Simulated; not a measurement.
# TaB2, r2SCAN: a self-consistent calculation at fixed positions

Program: an electronic-structure code (development build), plane waves with its own PAW datasets. The cell is a known structure type with other elements put in, then strained and with its atoms displaced. It was generated, and needn't be a real material.

## Input

Lengths are in Å, energies in eV and positions fractional. Keys for the starting density, mixing and convergence are left out.

```yaml
crystal:
  lattice:
    - [1.540213, 2.738069, 0.047311]
    - [-1.504288, 2.717327, 0.034722]
    - [0.014354, 0.054005, 3.400588]
  atoms:
    - { symbol: Ta, position: [0.93319, 0.975254, 0.982461] }
    - { symbol: B, position: [0.355637, 0.323988, 0.479705] }
    - { symbol: B, position: [0.624925, 0.710322, 0.506349] }
kpoints:
  mp_grid: { grid: [7, 7, 5], shift: [0.5, 0.0, 0.0] }
magnetization:
  spin_polarized: false
scf:
  occupations: { method: fermi_dirac }
  lower_state_search: "off"
hamiltonian:
  pseudopotentials: { kind: paw }
  xc: r2scan
basis:
  ecutwfc: 500
```

## Result

- Free energy: -10258.8597 eV per cell, -3419.6199 eV per atom (its zero depends on the PAW datasets)
- Energy extrapolated to zero smearing: -10258.8451 eV per cell
- Valence electrons: 19
- k-points at the start of the run: 123
- Spin: not polarised

Electrons near each atom are the smooth valence density's integral over a sphere (radii in Å: Ta 1.40, B 1.15). The spheres may overlap, only waves up to 11 Å⁻¹ are summed, and the values aren't ionic charges.

| Atom | Electrons |
|---|---|
| Ta 1 | 11.58 |
| B 2 | 3.49 |
| B 3 | 3.47 |

Long-wave Fourier components of the smooth valence density, as the integral over the cell of the density times exp(-iG·r), in electrons:

| h k l | d, Å | Re | Im |
|---|---|---|---|
| 0 0 1 | 3.399 | 4.21 | 0.69 |
| 1 1 0 | 2.727 | 3.69 | 3.29 |
| 1 0 0 | 2.673 | 3.55 | 2.26 |
| 0 1 0 | 2.643 | 4.71 | 0.97 |
| 1 1 1 | 2.160 | 3.91 | 2.54 |
| 1 0 1 | 2.124 | 4.18 | 2.06 |
| 1 1 -1 | 2.096 | 3.87 | 1.63 |
| 0 1 1 | 2.095 | 3.90 | 0.97 |
| 1 0 -1 | 2.079 | 4.48 | 1.13 |
| 0 1 -1 | 2.079 | 4.18 | 0.09 |
| 0 0 2 | 1.700 | 2.66 | 0.54 |
| 2 1 0 | 1.570 | 1.23 | 1.46 |
| 1 2 0 | 1.552 | 1.42 | 1.11 |
| 1 -1 0 | 1.522 | 1.66 | 0.43 |

This state isn't known to be the ground state.
